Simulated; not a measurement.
# Fe2F6, BLYP with spin-orbit coupling: a self-consistent calculation at fixed positions

Program: an electronic-structure code (development build), plane waves with its own PAW datasets. The cell matches entry 2100641 of the Crystallography Open Database, at 1.006 times its volume per atom.

## Input

Lengths are in Å, energies in eV and positions fractional. Keys for the starting density, mixing and convergence are left out.

```yaml
crystal:
  lattice:
    - [4.929196, 0.0, 0.0]
    - [-2.464598, 1.422933, 4.486179]
    - [-2.464598, -4.26881, 0.0]
  atoms:
    - { symbol: Fe, position: [0.0, 0.0, 0.0], spin: 4, spin_axis: [-0.5, -0.86603, 0.0] }
    - { symbol: Fe, position: [0.0, 0.5, 0.5], spin: -4, spin_axis: [-0.5, -0.86603, 0.0] }
    - { symbol: F, position: [0.8675, 0.25, 0.75] }
    - { symbol: F, position: [0.1325, 0.25, 0.3825] }
    - { symbol: F, position: [0.5, 0.25, 0.1175] }
    - { symbol: F, position: [0.1325, 0.75, 0.25] }
    - { symbol: F, position: [0.8675, 0.75, 0.6175] }
    - { symbol: F, position: [0.5, 0.75, 0.8825] }
kpoints:
  mp_grid: { grid: [5, 4, 5], shift: [0.0, 0.0, 0.0] }
magnetization:
  noncollinear: true
  spin_orbit: true
scf:
  occupations: { method: fermi_dirac }
hamiltonian:
  pseudopotentials: { kind: paw_fr }
  xc: blyp
basis:
  ecutwfc: 420
```

## Result

- Free energy: -13843.0306 eV per cell, -1730.3788 eV per atom (its zero depends on the PAW datasets)
- Energy extrapolated to zero smearing: -13843.0299 eV per cell
- Valence electrons: 74
- k-points at the start of the run: 51
- Spin: spinor wavefunctions
- Total spin moment of the cell: about (-0.7, 0.4, 0.0) μB

Electrons near each atom are the smooth valence density's integral over a sphere (radii in Å: Fe 1.40, F 0.96). The spheres may overlap, only waves up to 11 Å⁻¹ are summed, and the values aren't ionic charges. The spin moments are the program's own, under a smooth weight round each atom that overlaps its neighbours', so an atom can show some of a neighbour's spin and they needn't add up to the total.

| Atom | Electrons | Spin moment (x, y, z), μB |
|---|---|---|
| Fe 1 | 16.08 | -2.18, -3.18, 0.01 |
| Fe 2 | 16.08 | 1.66, 3.48, 0.01 |
| F 3 | 6.73 | -0.05, 0.03, 0.00 |
| F 4 | 6.73 | -0.04, 0.03, 0.00 |
| F 5 | 6.73 | -0.04, 0.03, 0.00 |
| F 6 | 6.73 | -0.05, 0.03, 0.00 |
| F 7 | 6.73 | -0.04, 0.03, 0.00 |
| F 8 | 6.73 | -0.04, 0.03, 0.00 |

Long-wave Fourier components of the smooth valence density, as its integral over the cell times exp(-iG·r), in electrons:

| h k l | d, Å | Re | Im |
|---|---|---|---|
| 1 0 0 | 3.605 | 28.2 | 0.00 |
| 1 -1 -1 | 3.605 | 28.2 | 0.00 |
| 0 1 -1 | 3.605 | 28.2 | 0.00 |
| 0 1 1 | 2.643 | 17.1 | 0.00 |
| 1 1 -1 | 2.643 | 17.1 | 0.00 |
| 1 -2 0 | 2.643 | 17.1 | 0.00 |
| 1 0 -2 | 2.465 | 5.91 | 0.00 |
| 1 -1 1 | 2.465 | 5.91 | 0.00 |
| 2 -1 -1 | 2.465 | 5.91 | 0.00 |
| 0 2 0 | 2.243 | -8.32 | 0.00 |
| 1 0 1 | 2.160 | -21.4 | 0.00 |
| 1 -1 -2 | 2.160 | 21.4 | 0.00 |
| 2 0 -1 | 2.160 | 21.4 | 0.00 |
| 2 -2 -1 | 2.160 | -21.4 | 0.00 |

This state isn't known to be the ground state.
